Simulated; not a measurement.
# Si2Pd2Yb2, a composed functional: a self-consistent calculation at fixed positions

Program: an electronic-structure code (development build), plane waves with its own PAW datasets. The cell is a known structure type with other elements put in, then strained and with its atoms displaced. It was generated, and needn't be a real material.

## Input

Lengths are in Å, energies in eV and positions fractional. Keys for the starting density, mixing and convergence are left out.

```yaml
crystal:
  lattice:
    - [-2.173454, 3.3561, 3.699496]
    - [4.192849, -0.061595, -0.032332]
    - [2.075073, 3.311126, -3.714913]
  atoms:
    - { symbol: Si, position: [0.635337, 0.353039, 0.969778] }
    - { symbol: Si, position: [0.017157, 0.352152, 0.340823] }
    - { symbol: Pd, position: [0.241744, 0.005929, 0.208717] }
    - { symbol: Pd, position: [0.79737, 0.023286, 0.782003] }
    - { symbol: Yb, position: [0.628917, 0.617534, 0.360294] }
    - { symbol: Yb, position: [0.200185, 0.715019, 0.783593] }
kpoints:
  mp_grid: { grid: [2, 3, 2], shift: [0, 0, 0] }
magnetization:
  spin_polarized: false
scf:
  occupations: { method: methfessel_paxton, width: 0.091 }
hamiltonian:
  pseudopotentials: { kind: paw }
  xc: { preset: r2scan0, exx: 0.218 }
basis:
  ecutwfc: 500
```

## Result

The hybrid ran on the mesh above. Its free energy and density were then corrected to a 4×5×4 mesh, by adding the change that an r2SCAN run showed between the two meshes.

- Free energy: -42854.0620 eV per cell, -7142.3437 eV per atom (its zero depends on the PAW datasets)
- Valence electrons: 92
- k-points at the start of the run: 8
- Spin: not polarised

Electrons near each atom are the smooth valence density's integral over a sphere (radii in Å: Si 1.40, Pd 1.40, Yb 1.40). The spheres may overlap, only waves up to 11 Å⁻¹ are summed, and the values aren't ionic charges.

| Atom | Electrons |
|---|---|
| Si 1 | 3.70 |
| Si 2 | 3.59 |
| Pd 3 | 17.69 |
| Pd 4 | 17.63 |
| Yb 5 | 22.31 |
| Yb 6 | 22.25 |

Long-wave Fourier components of the smooth valence density, as its integral over the cell times exp(-iG·r), in electrons:

| h k l | d, Å | Re | Im |
|---|---|---|---|
| 0 0 1 | 4.959 | -0.69 | 2.76 |
| 1 0 0 | 4.935 | -1.71 | -3.59 |
| 1 0 -1 | 3.691 | 6.79 | -28.5 |
| 1 -1 -1 | 3.669 | 9.01 | 27.7 |
| 0 1 0 | 3.621 | 6.98 | 25.0 |
| 1 -1 0 | 3.596 | 1.95 | -3.30 |
| 0 1 1 | 3.502 | 5.85 | 1.95 |
| 1 0 1 | 3.333 | 9.64 | 4.91 |
| 2 -1 -1 | 2.589 | 11.0 | -6.60 |
| 0 1 -1 | 2.562 | 16.5 | -9.56 |
| 1 -1 -2 | 2.560 | 16.2 | -8.07 |
| 1 1 0 | 2.521 | 17.6 | -8.54 |
| 2 -1 0 | 2.496 | -33.4 | 28.3 |
| 1 -1 1 | 2.487 | -29.7 | -25.5 |

This state isn't known to be the ground state.
